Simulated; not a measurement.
# Br6C2H2, r2SCAN: a self-consistent calculation at fixed positions

Program: an electronic-structure code (development build), plane waves with its own PAW datasets. The cell is a known structure type with other elements put in, at an estimated volume, with no exact symmetry. It was generated, and needn't be a real material.

## Input

Lengths are in Å, energies in eV and positions fractional. Keys for the starting density, mixing and convergence are left out.

```yaml
crystal:
  lattice:
    - [3.24490229, 5.51372796, -0.08451758]
    - [-3.19486594, 5.48483971, -0.08809789]
    - [0.00412444, -0.11482481, 7.27003519]
  atoms:
    - { symbol: Br, position: [0.711102, 0.934006, 0.986895] }
    - { symbol: Br, position: [0.064669, 0.625224, 0.513358] }
    - { symbol: Br, position: [0.353599, 0.699248, 0.994023] }
    - { symbol: Br, position: [0.305649, 0.05079, 0.499901] }
    - { symbol: Br, position: [0.955615, 0.359785, 0.01071] }
    - { symbol: Br, position: [0.652576, 0.300267, 0.513795] }
    - { symbol: C, position: [0.672798, 0.664208, 0.078084] }
    - { symbol: C, position: [0.318583, 0.342962, 0.585478] }
    - { symbol: H, position: [0.667226, 0.659631, 0.236949] }
    - { symbol: H, position: [0.348057, 0.33981, 0.734781] }
kpoints:
  mp_grid: { grid: [3, 3, 3], shift: [0.0, 0.0, 0.5] }
magnetization:
  spin_polarized: false
scf:
  occupations: { method: gaussian, width: 0.0757 }
  lower_state_search: "off"
hamiltonian:
  pseudopotentials: { kind: paw }
  xc: r2scan
basis:
  ecutwfc: 500
```

## Result

- Free energy: -17291.5667 eV per cell, -1729.1567 eV per atom (its zero depends on the PAW datasets)
- Energy extrapolated to zero smearing: -17291.5667 eV per cell
- Valence electrons: 52
- k-points at the start of the run: 14
- Spin: not polarised

Electrons near each atom are the smooth valence density's integral over a sphere (radii in Å: Br 1.40, C 1.06, H 0.66). The spheres may overlap, only waves up to 11 Å⁻¹ are summed, and the values aren't ionic charges.

| Atom | Electrons |
|---|---|
| Br 1 | 6.12 |
| Br 2 | 6.31 |
| Br 3 | 6.09 |
| Br 4 | 6.13 |
| Br 5 | 6.15 |
| Br 6 | 6.05 |
| C 7 | 3.85 |
| C 8 | 4.01 |
| H 9 | 0.79 |
| H 10 | 0.86 |

Long-wave Fourier components of the smooth valence density, as its integral over the cell times exp(-iG·r), in electrons:

| h k l | d, Å | Re | Im |
|---|---|---|---|
| 0 0 1 | 7.267 | 0.08 | 1.47 |
| 1 0 0 | 5.579 | -3.24 | -0.37 |
| 0 1 0 | 5.535 | -4.91 | 0.14 |
| 1 1 0 | 5.497 | -4.59 | -0.08 |
| 1 0 -1 | 4.457 | -3.09 | 9.57 |
| 1 1 -1 | 4.452 | 4.58 | -8.84 |
| 0 1 -1 | 4.440 | -3.01 | 9.80 |
| 1 0 1 | 4.394 | 3.91 | 8.63 |
| 0 1 1 | 4.367 | 3.33 | 9.60 |
| 1 1 1 | 4.319 | -4.84 | -8.12 |
| 0 0 2 | 3.634 | 23.2 | -5.85 |
| 1 -1 0 | 3.220 | -3.02 | 0.84 |
| 2 1 0 | 3.197 | -3.21 | 0.44 |
| 1 2 0 | 3.173 | -2.19 | -0.50 |

This state isn't known to be the ground state.
